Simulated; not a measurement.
# NBrSr2, a composed functional: a self-consistent calculation at fixed positions

Program: an electronic-structure code (development build), plane waves with its own PAW datasets. The cell is a known structure type with other elements put in, at an estimated volume. It was generated, and needn't be a real material.

## Input

Lengths are in Å, energies in eV and positions fractional. Keys for the starting density, mixing and convergence are left out.

```yaml
crystal:
  lattice:
    - [1.977876, 3.425776, 0.0]
    - [-1.977876, 3.425776, 0.0]
    - [0.0, -2.28385, 7.086194]
  atoms:
    - { symbol: "N", position: [0.5, 0.5, 0.5] }
    - { symbol: Br, position: [0.0, 0.0, 0.0] }
    - { symbol: Sr, position: [0.2308, 0.2308, 0.6924] }
    - { symbol: Sr, position: [0.7692, 0.7692, 0.3076] }
kpoints:
  mp_grid: { grid: [3, 3, 2], shift: [0, 0, 0] }
magnetization:
  spin_polarized: false
scf:
  occupations: { method: fermi_dirac }
hamiltonian:
  pseudopotentials: { kind: paw }
  xc: { preset: r2scan0, exx: 0.359 }
basis:
  ecutwfc: 500
```

## Result

The hybrid ran on the mesh above. Its free energy and density were then corrected to a 5×5×3 mesh, by adding the change that an r2SCAN run showed between the two meshes.

- Free energy: -10291.9327 eV per cell, -2572.9832 eV per atom (its zero depends on the PAW datasets)
- Valence electrons: 32
- k-points at the start of the run: 8
- Spin: not polarised

Electrons near each atom are the smooth valence density's integral over a sphere (radii in Å: N 1.02, Br 1.40, Sr 1.40). The spheres may overlap, only waves up to 11 Å⁻¹ are summed, and the values aren't ionic charges.

| Atom | Electrons |
|---|---|
| N 1 | 4.70 |
| Br 2 | 6.21 |
| Sr 3 | 8.08 |
| Sr 4 | 8.08 |

Long-wave Fourier components of the smooth valence density, as its integral over the cell times exp(-iG·r), in electrons:

| h k l | d, Å | Re | Im |
|---|---|---|---|
| 0 0 1 | 7.086 | -4.97 | 0.00 |
| 0 0 2 | 3.543 | -0.40 | 0.00 |
| 0 1 0 | 3.382 | 0.77 | 0.00 |
| 1 1 -1 | 3.382 | 0.77 | 0.00 |
| 1 0 0 | 3.382 | 0.77 | 0.00 |
| 1 1 0 | 3.261 | -2.70 | 0.00 |
| 0 1 -1 | 3.261 | -2.70 | 0.00 |
| 1 0 -1 | 3.261 | -2.70 | 0.00 |
| 0 1 1 | 2.879 | 14.0 | 0.00 |
| 1 0 1 | 2.879 | 14.0 | 0.00 |
| 1 1 -2 | 2.879 | 14.0 | 0.00 |
| 0 1 -2 | 2.668 | 3.63 | 0.00 |
| 1 1 1 | 2.668 | 3.63 | 0.00 |
| 1 0 -2 | 2.668 | 3.63 | 0.00 |

This state isn't known to be the ground state.
